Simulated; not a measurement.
# Bi2Cl4Cu2S2, r2SCAN +U: a self-consistent calculation at fixed positions

Program: an electronic-structure code (development build), plane waves with its own PAW datasets. The cell is a slab in vacuum. It was generated, and needn't be a real material.

## Input

Lengths are in Å, energies in eV and positions fractional. Keys for the starting density, mixing and convergence are left out.

```yaml
crystal:
  lattice:
    - [3.924084, 0.0, 0.0]
    - [0.073052, 8.441031, 0.0]
    - [0.0, 0.0, 13.913834]
  atoms:
    - { symbol: Bi, position: [0.443816, 0.235137, 0.148265] }
    - { symbol: Bi, position: [0.946349, 0.74958, 0.256583] }
    - { symbol: Cl, position: [0.461214, 0.559802, 0.101701] }
    - { symbol: Cl, position: [0.938007, 0.075898, 0.295785] }
    - { symbol: Cl, position: [0.935362, 0.43425, 0.274394] }
    - { symbol: Cl, position: [0.463187, 0.947761, 0.113378] }
    - { symbol: Cu, position: [0.392519, 0.498752, 0.413976], spin: 1.0 }
    - { symbol: Cu, position: [0.414655, 0.971543, 0.42056], spin: 1.0 }
    - { symbol: S, position: [0.949683, 0.246119, 0.025845] }
    - { symbol: S, position: [0.342178, 0.754535, 0.357967] }
kpoints:
  mp_grid: { grid: [5, 2, 1], shift: [0.5, 0.5, 0.0] }
magnetization:
  spin_polarized: true
scf:
  occupations: { method: methfessel_paxton, width: 0.0901 }
hamiltonian:
  pseudopotentials: { kind: paw }
  xc: r2scan
  hubbard:
    projectors: all-electron-ortho-atomic
    sites: [{ species: Cu, l: d, u_eff: 3.45 }]
basis:
  ecutwfc: 500
```

## Result

- Free energy: -44229.7739 eV per cell, -4422.9774 eV per atom (its zero depends on the PAW datasets)
- Energy extrapolated to zero smearing: -44229.7716 eV per cell
- Valence electrons: 108
- k-points at the start of the run: 5
- Spin: collinear
- Total spin moment of the cell: about 0.6 μB

Electrons near each atom are the smooth valence density's integral over a sphere (radii in Å: Bi 1.40, Cl 1.28, Cu 1.40, S 1.32). The spheres may overlap, only waves up to 11 Å⁻¹ are summed, and the values aren't ionic charges. The spin moments are the program's own, from other spheres that don't overlap.

| Atom | Electrons | Spin moment, μB |
|---|---|---|
| Bi 1 | 12.74 | -0.01 |
| Bi 2 | 12.94 | 0.00 |
| Cl 3 | 6.16 | 0.03 |
| Cl 4 | 6.21 | 0.01 |
| Cl 5 | 6.22 | 0.01 |
| Cl 6 | 6.25 | 0.02 |
| Cu 7 | 18.10 | 0.02 |
| Cu 8 | 18.38 | 0.00 |
| S 9 | 5.18 | 0.21 |
| S 10 | 6.00 | 0.01 |

Long-wave Fourier components of the smooth valence density, as its integral over the cell times exp(-iG·r), in electrons:

| h k l | d, Å | Re | Im |
|---|---|---|---|
| 0 0 1 | 13.914 | -14.4 | -71.7 |
| 0 1 0 | 8.441 | 1.06 | 2.10 |
| 0 1 1 | 7.217 | 4.44 | -15.1 |
| 0 1 -1 | 7.217 | -4.98 | -14.5 |
| 0 0 2 | 6.957 | -3.02 | 16.2 |
| 0 1 2 | 5.369 | -13.9 | -7.67 |
| 0 1 -2 | 5.369 | 15.5 | -5.80 |
| 0 0 3 | 4.638 | 0.19 | -31.6 |
| 0 2 0 | 4.221 | 17.2 | 3.26 |
| 0 1 3 | 4.065 | -6.77 | 5.61 |
| 0 1 -3 | 4.065 | 2.21 | 7.45 |
| 0 2 1 | 4.039 | -28.3 | -11.1 |
| 0 2 -1 | 4.039 | -30.5 | -1.93 |
| 1 0 0 | 3.924 | -25.2 | -18.9 |

This state isn't known to be the ground state.
